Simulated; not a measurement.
# Mn2V4O4H8, PBE +U: a self-consistent calculation at fixed positions

Program: an electronic-structure code (development build), plane waves with its own PAW datasets. The cell is a known structure type with other elements put in, at an estimated volume. It was generated, and needn't be a real material.

## Input

Lengths are in Å, energies in eV and positions fractional. Keys for the starting density, mixing and convergence are left out.

```yaml
crystal:
  lattice:
    - [3.9294393, 4.05772887, -3.36498256]
    - [3.41633055, -4.05772887, 0.0]
    - [2.90322181, 4.05772887, 3.36498256]
  atoms:
    - { symbol: Mn, position: [0.0, 0.0, 0.0], spin: 4.5 }
    - { symbol: Mn, position: [0.5, 0.0, 0.5], spin: 4.5 }
    - { symbol: V, position: [0.341195, 0.24089, 0.899695], spin: -2.0 }
    - { symbol: V, position: [0.841195, 0.24089, 0.399695], spin: -2.0 }
    - { symbol: V, position: [0.158805, 0.75911, 0.600305], spin: -2.0 }
    - { symbol: V, position: [0.658805, 0.75911, 0.100305], spin: -2.0 }
    - { symbol: O, position: [0.12216, 0.75568, 0.12216] }
    - { symbol: O, position: [0.62216, 0.75568, 0.62216] }
    - { symbol: O, position: [0.37784, 0.24432, 0.37784] }
    - { symbol: O, position: [0.87784, 0.24432, 0.87784] }
    - { symbol: H, position: [0.1487485, 0.786764, 0.2594405] }
    - { symbol: H, position: [0.6487485, 0.786764, 0.7594405] }
    - { symbol: H, position: [0.161964, 0.591811, 0.051272] }
    - { symbol: H, position: [0.661964, 0.591811, 0.551272] }
    - { symbol: H, position: [0.3512515, 0.213236, 0.2405595] }
    - { symbol: H, position: [0.8512515, 0.213236, 0.7405595] }
    - { symbol: H, position: [0.338036, 0.408189, 0.448728] }
    - { symbol: H, position: [0.838036, 0.408189, 0.948728] }
kpoints:
  mp_grid: { grid: [3, 4, 4], shift: [0.5, 0.0, 0.5] }
magnetization:
  spin_polarized: true
scf:
  occupations: { method: fermi_dirac }
hamiltonian:
  pseudopotentials: { kind: paw }
  xc: pbe
  hubbard:
    projectors: all-electron-ortho-atomic
    sites:
      - { species: Mn, l: d, u_eff: 4.22 }
      - { species: V, l: d, u_eff: 2.27 }
basis:
  ecutwfc: 420
```

## Result

- Free energy: -21815.6859 eV per cell, -1211.9826 eV per atom (its zero depends on the PAW datasets)
- Energy extrapolated to zero smearing: -21815.5913 eV per cell
- Valence electrons: 114
- k-points at the start of the run: 24
- Spin: collinear
- Total spin moment of the cell: about -10.6 μB

Electrons near each atom are the smooth valence density's integral over a sphere (radii in Å: Mn 1.40, V 1.40, O 0.95, H 0.66). The spheres may overlap, only waves up to 11 Å⁻¹ are summed, and the values aren't ionic charges. The spin moments are the program's own, from other spheres that don't overlap.

| Atom | Electrons | Spin moment, μB |
|---|---|---|
| Mn 1 | 15.05 | 2.94 |
| Mn 2 | 15.05 | 2.94 |
| V 3 | 12.18 | -2.58 |
| V 4 | 12.18 | -2.58 |
| V 5 | 12.18 | -2.58 |
| V 6 | 12.18 | -2.58 |
| O 7 | 6.17 | -0.04 |
| O 8 | 6.17 | -0.04 |
| O 9 | 6.17 | -0.04 |
| O 10 | 6.17 | -0.04 |
| H 11 | 1.28 | 0.00 |
| H 12 | 1.28 | 0.00 |
| H 13 | 1.28 | 0.00 |
| H 14 | 1.28 | 0.00 |
| H 15 | 1.28 | 0.00 |
| H 16 | 1.28 | 0.00 |
| H 17 | 1.28 | 0.00 |
| H 18 | 1.28 | 0.00 |

Long-wave Fourier components of the smooth valence density, as its integral over the cell times exp(-iG·r), in electrons:

| h k l | d, Å | Re | Im |
|---|---|---|---|
| 1 0 1 | 5.192 | 27.6 | 0.00 |
| 0 1 0 | 5.192 | 27.6 | 0.00 |
| 1 -1 1 | 4.058 | 40.2 | 0.00 |
| 1 1 1 | 3.377 | 6.55 | 0.00 |
| 1 0 -1 | 3.365 | 10.7 | 0.00 |
| 2 0 0 | 2.986 | 5.74 | 0.00 |
| 1 1 -1 | 2.986 | 5.74 | 0.00 |
| 0 0 2 | 2.685 | 28.8 | 0.00 |
| 1 -1 -1 | 2.685 | 28.8 | 0.00 |
| 2 0 2 | 2.596 | -28.5 | 0.00 |
| 0 2 0 | 2.596 | -28.5 | 0.00 |
| 0 1 -2 | 2.590 | -27.3 | 0.00 |
| 2 -1 0 | 2.590 | -27.2 | 0.00 |
| 2 1 0 | 2.587 | 64.3 | 0.00 |

This state isn't known to be the ground state.
